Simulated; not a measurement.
# AgAsSe2, PBE: a self-consistent calculation at fixed positions

Program: an electronic-structure code (development build), plane waves with its own PAW datasets. The cell is strained, with displaced atoms. It was generated, and needn't be a real material.

## Input

Lengths are in Å, energies in eV and positions fractional. Keys for the starting density, mixing and convergence are left out.

```yaml
crystal:
  lattice:
    - [3.821327, 0.007525, -0.010261]
    - [-1.904147, 3.297391, 0.000813]
    - [-1.926293, 1.08797, 6.598651]
  atoms:
    - { symbol: Ag, position: [0.478499, 0.427876, 0.51154] }
    - { symbol: As, position: [0.055579, 0.981247, 0.026522] }
    - { symbol: Se, position: [0.28076, 0.763761, 0.773912] }
    - { symbol: Se, position: [0.732265, 0.241751, 0.226214] }
kpoints:
  mp_grid: { grid: [6, 6, 3], shift: [0.5, 0.5, 0.5] }
magnetization:
  spin_polarized: false
scf:
  occupations: { method: fermi_dirac }
  lower_state_search: "off"
hamiltonian:
  pseudopotentials: { kind: paw }
  xc: pbe
basis:
  ecutwfc: 420
```

## Result

- Free energy: -23384.7872 eV per cell, -5846.1968 eV per atom (its zero depends on the PAW datasets)
- Energy extrapolated to zero smearing: -23384.7791 eV per cell
- Valence electrons: 66
- k-points at the start of the run: 54
- Spin: not polarised

Electrons near each atom are the smooth valence density's integral over a sphere (radii in Å: Ag 1.40, As 1.40, Se 1.40). The spheres may overlap, only waves up to 11 Å⁻¹ are summed, and the values aren't ionic charges.

| Atom | Electrons |
|---|---|
| Ag 1 | 17.96 |
| As 2 | 13.92 |
| Se 3 | 15.01 |
| Se 4 | 15.12 |

Long-wave Fourier components of the smooth valence density, as the integral over the cell of the density times exp(-iG·r), in electrons:

| h k l | d, Å | Re | Im |
|---|---|---|---|
| 0 0 1 | 6.595 | 0.45 | -0.94 |
| 0 0 2 | 3.297 | 1.28 | -5.35 |
| 1 0 0 | 3.264 | -6.84 | -5.19 |
| 1 -1 -1 | 3.258 | -4.47 | 0.25 |
| 0 1 0 | 3.257 | -0.02 | -4.68 |
| 1 0 -1 | 3.147 | 0.49 | 1.74 |
| 0 1 1 | 3.129 | 0.51 | 4.74 |
| 1 -1 0 | 3.129 | -0.73 | -8.14 |
| 1 -1 -2 | 2.750 | 40.9 | -3.73 |
| 0 1 -1 | 2.749 | 39.6 | 8.24 |
| 1 0 1 | 2.745 | 39.4 | -4.65 |
| 1 0 -2 | 2.548 | -4.60 | -3.09 |
| 0 1 2 | 2.532 | -8.77 | -5.11 |
| 1 -1 1 | 2.531 | -7.51 | -0.90 |

This state isn't known to be the ground state.
